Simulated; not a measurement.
# Si2Ba2, BLYP: a self-consistent calculation at fixed positions

Program: an electronic-structure code (development build), plane waves with its own PAW datasets. The cell matches entry 1526652 of the Crystallography Open Database, at 1.020 times its volume per atom.

## Input

Lengths are in Å, energies in eV and positions fractional. Keys for the starting density, mixing and convergence are left out.

```yaml
crystal:
  lattice:
    - [2.49162452, 5.93188814, 0.0]
    - [2.49162452, -5.93188814, 0.0]
    - [0.0, 0.0, -4.04517832]
  atoms:
    - { symbol: Si, position: [0.558, 0.442, 0.25] }
    - { symbol: Si, position: [0.442, 0.558, 0.75] }
    - { symbol: Ba, position: [0.858, 0.142, 0.25] }
    - { symbol: Ba, position: [0.142, 0.858, 0.75] }
kpoints:
  mp_grid: { grid: [4, 4, 5], shift: [0.5, 0.5, 0.5] }
magnetization:
  spin_polarized: false
scf:
  occupations: { method: fermi_dirac, width: 0.1116 }
  lower_state_search: "off"
hamiltonian:
  pseudopotentials: { kind: paw }
  xc: blyp
basis:
  ecutwfc: 420
```

## Result

- Free energy: -13217.0340 eV per cell, -3304.2585 eV per atom (its zero depends on the PAW datasets)
- Energy extrapolated to zero smearing: -13217.0076 eV per cell
- Valence electrons: 28
- k-points at the start of the run: 18
- Spin: not polarised

Electrons near each atom are the smooth valence density's integral over a sphere (radii in Å: Si 1.40, Ba 1.40). The spheres may overlap, only waves up to 11 Å⁻¹ are summed, and the values aren't ionic charges.

| Atom | Electrons |
|---|---|
| Si 1 | 3.35 |
| Si 2 | 3.35 |
| Ba 3 | 7.44 |
| Ba 4 | 7.44 |

Long-wave Fourier components of the smooth valence density, as its integral over the cell times exp(-iG·r), in electrons:

| h k l | d, Å | Re | Im |
|---|---|---|---|
| 1 -1 0 | 5.932 | 1.51 | 0.00 |
| 0 1 0 | 4.594 | 3.03 | 0.00 |
| 1 0 0 | 4.594 | 3.03 | 0.00 |
| 1 -1 1 | 3.342 | 5.79 | 0.00 |
| 1 -1 -1 | 3.342 | -5.79 | 0.00 |
| 1 -2 0 | 3.098 | -7.54 | 0.00 |
| 2 -1 0 | 3.098 | -7.54 | 0.00 |
| 0 1 1 | 3.036 | -6.43 | 0.00 |
| 0 1 -1 | 3.036 | 6.43 | 0.00 |
| 1 0 1 | 3.036 | 6.43 | 0.00 |
| 1 0 -1 | 3.036 | -6.43 | 0.00 |
| 2 -2 0 | 2.966 | -6.17 | 0.00 |
| 1 1 0 | 2.492 | 5.27 | 0.00 |
| 1 -2 1 | 2.459 | 2.69 | 0.00 |

This state isn't known to be the ground state.
